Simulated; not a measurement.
# Ge2Zn2Na4, BLYP: a self-consistent calculation at fixed positions

Program: an electronic-structure code (development build), plane waves with its own PAW datasets. The cell matches entry 2212047 of the Crystallography Open Database, at 1.007 times its volume per atom.

## Input

Lengths are in Å, energies in eV and positions fractional. Keys for the starting density, mixing and convergence are left out.

```yaml
crystal:
  lattice:
    - [4.60732, 3.718957, 0.0]
    - [4.60732, -3.718957, 0.0]
    - [0.0, 0.0, -5.513628]
  atoms:
    - { symbol: Ge, position: [0.76858, 0.23142, 0.75] }
    - { symbol: Ge, position: [0.23142, 0.76858, 0.25] }
    - { symbol: Zn, position: [0.5, 0.5, 0.0] }
    - { symbol: Zn, position: [0.5, 0.5, 0.5] }
    - { symbol: Na, position: [0.31534, 0.03424, 0.75] }
    - { symbol: Na, position: [0.68466, 0.96576, 0.25] }
    - { symbol: Na, position: [0.03424, 0.31534, 0.25] }
    - { symbol: Na, position: [0.96576, 0.68466, 0.75] }
kpoints:
  mp_grid: { grid: [3, 3, 3], shift: [0.5, 0.5, 0.0] }
magnetization:
  spin_polarized: false
scf:
  occupations: { method: fermi_dirac }
  lower_state_search: "off"
hamiltonian:
  pseudopotentials: { kind: paw }
  xc: blyp
basis:
  ecutwfc: 420
```

## Result

- Free energy: -21226.7424 eV per cell, -2653.3428 eV per atom (its zero depends on the PAW datasets)
- Energy extrapolated to zero smearing: -21226.7261 eV per cell
- Valence electrons: 88
- k-points at the start of the run: 8
- Spin: not polarised

Electrons near each atom are the smooth valence density's integral over a sphere (radii in Å: Ge 1.40, Zn 1.40, Na 1.40). The spheres may overlap, only waves up to 11 Å⁻¹ are summed, and the values aren't ionic charges.

| Atom | Electrons |
|---|---|
| Ge 1 | 12.97 |
| Ge 2 | 12.97 |
| Zn 3 | 11.29 |
| Zn 4 | 11.29 |
| Na 5 | 8.22 |
| Na 6 | 8.22 |
| Na 7 | 8.22 |
| Na 8 | 8.22 |

Long-wave Fourier components of the smooth valence density, as its integral over the cell times exp(-iG·r), in electrons:

| h k l | d, Å | Re | Im |
|---|---|---|---|
| 0 1 0 | 5.788 | -9.24 | 0.00 |
| 1 0 0 | 5.788 | -9.24 | 0.00 |
| 1 1 0 | 4.607 | 26.1 | 0.00 |
| 0 1 1 | 3.992 | 12.0 | 0.00 |
| 0 1 -1 | 3.992 | -12.0 | 0.00 |
| 1 0 1 | 3.992 | -12.0 | 0.00 |
| 1 0 -1 | 3.992 | 12.0 | 0.00 |
| 1 -1 0 | 3.719 | -8.23 | 0.00 |
| 1 -1 1 | 3.083 | 21.8 | 0.00 |
| 1 -1 -1 | 3.083 | -21.8 | 0.00 |
| 0 2 0 | 2.894 | 1.13 | 0.00 |
| 2 0 0 | 2.894 | 1.13 | 0.00 |
| 1 2 0 | 2.839 | -30.4 | 0.00 |
| 2 1 0 | 2.839 | -30.4 | 0.00 |

This state isn't known to be the ground state.
